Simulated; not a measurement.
# Y2Rb2S4, r2SCAN: a self-consistent calculation at fixed positions

Program: an electronic-structure code (development build), plane waves with its own PAW datasets. The cell is strained, with displaced atoms. It was generated, and needn't be a real material.

## Input

Lengths are in Å, energies in eV and positions fractional. Keys for the starting density, mixing and convergence are left out.

```yaml
crystal:
  lattice:
    - [5.980329, 3.440307, -0.005055]
    - [-2.009054, 3.467345, 0.072289]
    - [-2.074004, 1.275322, 7.536195]
  atoms:
    - { symbol: "Y", position: [0.255369, 0.275437, 0.50596] }
    - { symbol: "Y", position: [0.76857, 0.73429, 0.503811] }
    - { symbol: Rb, position: [0.002621, 0.054168, 0.99906] }
    - { symbol: Rb, position: [0.489716, 0.479263, 0.004474] }
    - { symbol: S, position: [0.112682, 0.636025, 0.682923] }
    - { symbol: S, position: [0.61019, 0.111545, 0.698375] }
    - { symbol: S, position: [0.370598, 0.853175, 0.315019] }
    - { symbol: S, position: [0.906036, 0.417418, 0.287954] }
kpoints:
  mp_grid: { grid: [3, 5, 3], shift: [0.5, 0.5, 0.0] }
magnetization:
  spin_polarized: false
scf:
  occupations: { method: fermi_dirac }
  lower_state_search: "off"
hamiltonian:
  pseudopotentials: { kind: paw }
  xc: r2scan
basis:
  ecutwfc: 500
```

## Result

- Free energy: -17915.2906 eV per cell, -2239.4113 eV per atom (its zero depends on the PAW datasets)
- Energy extrapolated to zero smearing: -17915.2906 eV per cell
- Valence electrons: 64
- k-points at the start of the run: 23
- Spin: not polarised

Electrons near each atom are the smooth valence density's integral over a sphere (radii in Å: Y 1.40, Rb 1.40, S 1.32). The spheres may overlap, only waves up to 11 Å⁻¹ are summed, and the values aren't ionic charges.

| Atom | Electrons |
|---|---|
| Y 1 | 8.93 |
| Y 2 | 8.80 |
| Rb 3 | 7.51 |
| Rb 4 | 7.49 |
| S 5 | 5.53 |
| S 6 | 5.43 |
| S 7 | 5.46 |
| S 8 | 5.43 |

Long-wave Fourier components of the smooth valence density, as the integral over the cell of the density times exp(-iG·r), in electrons:

| h k l | d, Å | Re | Im |
|---|---|---|---|
| 0 0 1 | 7.495 | -10.8 | 0.20 |
| 1 0 0 | 6.818 | 1.47 | -1.64 |
| 1 0 -1 | 5.478 | 0.01 | 1.42 |
| 1 0 1 | 4.699 | -1.11 | -0.15 |
| 0 1 1 | 3.905 | 2.22 | -2.03 |
| 0 1 0 | 3.835 | -2.61 | -0.90 |
| 0 0 2 | 3.748 | 12.2 | -1.62 |
| 1 0 -2 | 3.519 | -0.42 | -0.30 |
| 1 -1 -1 | 3.445 | 1.80 | 1.54 |
| 2 0 0 | 3.409 | 0.23 | 2.09 |
| 1 1 0 | 3.404 | -4.00 | 0.85 |
| 1 1 1 | 3.335 | 9.32 | -2.49 |
| 2 0 -1 | 3.299 | 8.57 | -0.52 |
| 1 -1 0 | 3.285 | 7.89 | 0.31 |

This state isn't known to be the ground state.
